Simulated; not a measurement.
# K6Ag6As4, PBE: a self-consistent calculation at fixed positions

Program: an electronic-structure code (development build), plane waves with its own PAW datasets. The cell is a slab in vacuum. It was generated, and needn't be a real material.

## Input

Lengths are in Å, energies in eV and positions fractional. Keys for the starting density, mixing and convergence are left out.

```yaml
crystal:
  lattice:
    - [5.888122, 0.0, 0.0]
    - [2.911135, 10.881656, 0.0]
    - [0.0, 0.0, 18.116535]
  atoms:
    - { symbol: K, position: [0.200372, 0.20035, 0.152272] }
    - { symbol: K, position: [0.905286, 0.837875, 0.321551] }
    - { symbol: Ag, position: [0.229005, 0.692022, 0.144025] }
    - { symbol: Ag, position: [0.928183, 0.354817, 0.331778] }
    - { symbol: Ag, position: [0.763792, 0.705734, 0.14119] }
    - { symbol: Ag, position: [0.402356, 0.353709, 0.329561] }
    - { symbol: Ag, position: [0.379037, 0.891246, 0.053061] }
    - { symbol: Ag, position: [0.065098, 0.52234, 0.236685] }
    - { symbol: K, position: [0.812043, 0.984997, 0.144649] }
    - { symbol: K, position: [0.487946, 0.628236, 0.326267] }
    - { symbol: K, position: [0.648091, 0.410384, 0.152765] }
    - { symbol: K, position: [0.292325, 0.059621, 0.324411] }
    - { symbol: As, position: [0.712391, 0.23403, 0.006608] }
    - { symbol: As, position: [0.39422, 0.886013, 0.192221] }
    - { symbol: As, position: [0.080776, 0.524442, 0.107814] }
    - { symbol: As, position: [0.745864, 0.190877, 0.271734] }
kpoints:
  mp_grid: { grid: [3, 2, 1], shift: [0.0, 0.0, 0.0] }
magnetization:
  spin_polarized: false
scf:
  occupations: { method: fermi_dirac }
  lower_state_search: "off"
hamiltonian:
  pseudopotentials: { kind: paw }
  xc: pbe
basis:
  ecutwfc: 420
```

## Result

- Free energy: -74191.7152 eV per cell, -4636.9822 eV per atom (its zero depends on the PAW datasets)
- Energy extrapolated to zero smearing: -74191.5228 eV per cell
- Valence electrons: 228
- k-points at the start of the run: 4
- Spin: not polarised

Electrons near each atom are the smooth valence density's integral over a sphere (radii in Å: K 1.40, Ag 1.40, As 1.40). The spheres may overlap, only waves up to 11 Å⁻¹ are summed, and the values aren't ionic charges.

| Atom | Electrons |
|---|---|
| K 1 | 7.82 |
| K 2 | 7.81 |
| Ag 3 | 18.16 |
| Ag 4 | 18.01 |
| Ag 5 | 18.12 |
| Ag 6 | 18.01 |
| Ag 7 | 17.92 |
| Ag 8 | 18.17 |
| K 9 | 7.88 |
| K 10 | 7.83 |
| K 11 | 7.88 |
| K 12 | 7.86 |
| As 13 | 13.58 |
| As 14 | 14.04 |
| As 15 | 14.26 |
| As 16 | 13.98 |

Long-wave Fourier components of the smooth valence density, as its integral over the cell times exp(-iG·r), in electrons:

| h k l | d, Å | Re | Im |
|---|---|---|---|
| 0 0 1 | 18.116 | 58.0 | -170 |
| 0 1 0 | 10.882 | -24.5 | 1.62 |
| 0 1 1 | 9.328 | 12.4 | 54.8 |
| 0 1 -1 | 9.328 | 5.06 | 1.58 |
| 0 0 2 | 9.058 | -60.4 | -43.3 |
| 0 1 2 | 6.962 | 79.0 | -0.34 |
| 0 1 -2 | 6.962 | -33.4 | 8.23 |
| 0 0 3 | 6.039 | 9.87 | -8.75 |
| 1 0 0 | 5.688 | 3.66 | -6.62 |
| 1 1 0 | 5.679 | -5.39 | -1.19 |
| 0 2 0 | 5.441 | -17.7 | 19.2 |
| 1 0 1 | 5.427 | -13.5 | -11.9 |
| 1 0 -1 | 5.427 | 4.75 | 8.18 |
| 1 1 1 | 5.419 | 2.74 | 7.06 |

This state isn't known to be the ground state.
